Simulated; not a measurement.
# K4Cl3Br, r2SCANh: a self-consistent calculation at fixed positions

Program: an electronic-structure code (development build), plane waves with its own PAW datasets. The cell is a known structure type with other elements put in, then strained and with its atoms displaced. It was generated, and needn't be a real material.

## Input

Lengths are in Å, energies in eV and positions fractional. Keys for the starting density, mixing and convergence are left out.

```yaml
crystal:
  lattice:
    - [6.679897, 0.057305, -0.068251]
    - [0.057305, 6.671158, -0.006766]
    - [-0.068251, -0.006766, 6.672687]
  atoms:
    - { symbol: K, position: [0.006816, 0.003685, 0.013369] }
    - { symbol: K, position: [0.522045, 0.508291, 0.994544] }
    - { symbol: K, position: [0.503871, 0.98707, 0.486214] }
    - { symbol: K, position: [0.995239, 0.505167, 0.51705] }
    - { symbol: Cl, position: [0.023531, 0.497232, 0.988086] }
    - { symbol: Cl, position: [0.992363, 0.008222, 0.501983] }
    - { symbol: Cl, position: [0.484228, 0.003725, 0.997306] }
    - { symbol: Br, position: [0.48215, 0.481283, 0.505716] }
kpoints:
  mp_grid: { grid: [2, 2, 2], shift: [0, 0, 0] }
magnetization:
  spin_polarized: false
scf:
  occupations: { method: fermi_dirac, width: 0.0134 }
hamiltonian:
  pseudopotentials: { kind: paw }
  xc: r2scanh
basis:
  ecutwfc: 500
```

## Result

The hybrid ran on the mesh above. Its free energy and density were then corrected to a 3×3×3 mesh, by adding the change that an r2SCAN run showed between the two meshes.

- Free energy: -12229.8262 eV per cell, -1528.7283 eV per atom (its zero depends on the PAW datasets)
- Valence electrons: 64
- k-points at the start of the run: 8
- Spin: not polarised

Electrons near each atom are the smooth valence density's integral over a sphere (radii in Å: K 1.40, Cl 1.28, Br 1.40). The spheres may overlap, only waves up to 11 Å⁻¹ are summed, and the values aren't ionic charges.

| Atom | Electrons |
|---|---|
| K 1 | 7.79 |
| K 2 | 7.80 |
| K 3 | 7.80 |
| K 4 | 7.80 |
| Cl 5 | 6.21 |
| Cl 6 | 6.21 |
| Cl 7 | 6.21 |
| Br 8 | 6.12 |

Long-wave Fourier components of the smooth valence density, as its integral over the cell times exp(-iG·r), in electrons:

| h k l | d, Å | Re | Im |
|---|---|---|---|
| 1 0 0 | 6.678 | 0.31 | -0.83 |
| 0 0 1 | 6.672 | 0.28 | 0.67 |
| 0 1 0 | 6.670 | 0.28 | -0.23 |
| 1 0 -1 | 4.769 | -0.47 | -1.51 |
| 1 1 0 | 4.760 | -0.62 | -0.64 |
| 0 1 -1 | 4.721 | -0.48 | 2.64 |
| 0 1 1 | 4.713 | -0.42 | -2.45 |
| 1 -1 0 | 4.679 | -0.33 | 0.34 |
| 1 0 1 | 4.672 | -0.43 | -0.07 |
| 1 1 -1 | 3.904 | 5.77 | -1.27 |
| 1 -1 -1 | 3.855 | 5.70 | -0.51 |
| 1 1 1 | 3.846 | 5.64 | -2.57 |
| 1 -1 1 | 3.808 | 5.87 | -1.80 |
| 2 0 0 | 3.339 | 37.3 | -1.13 |

This state isn't known to be the ground state.
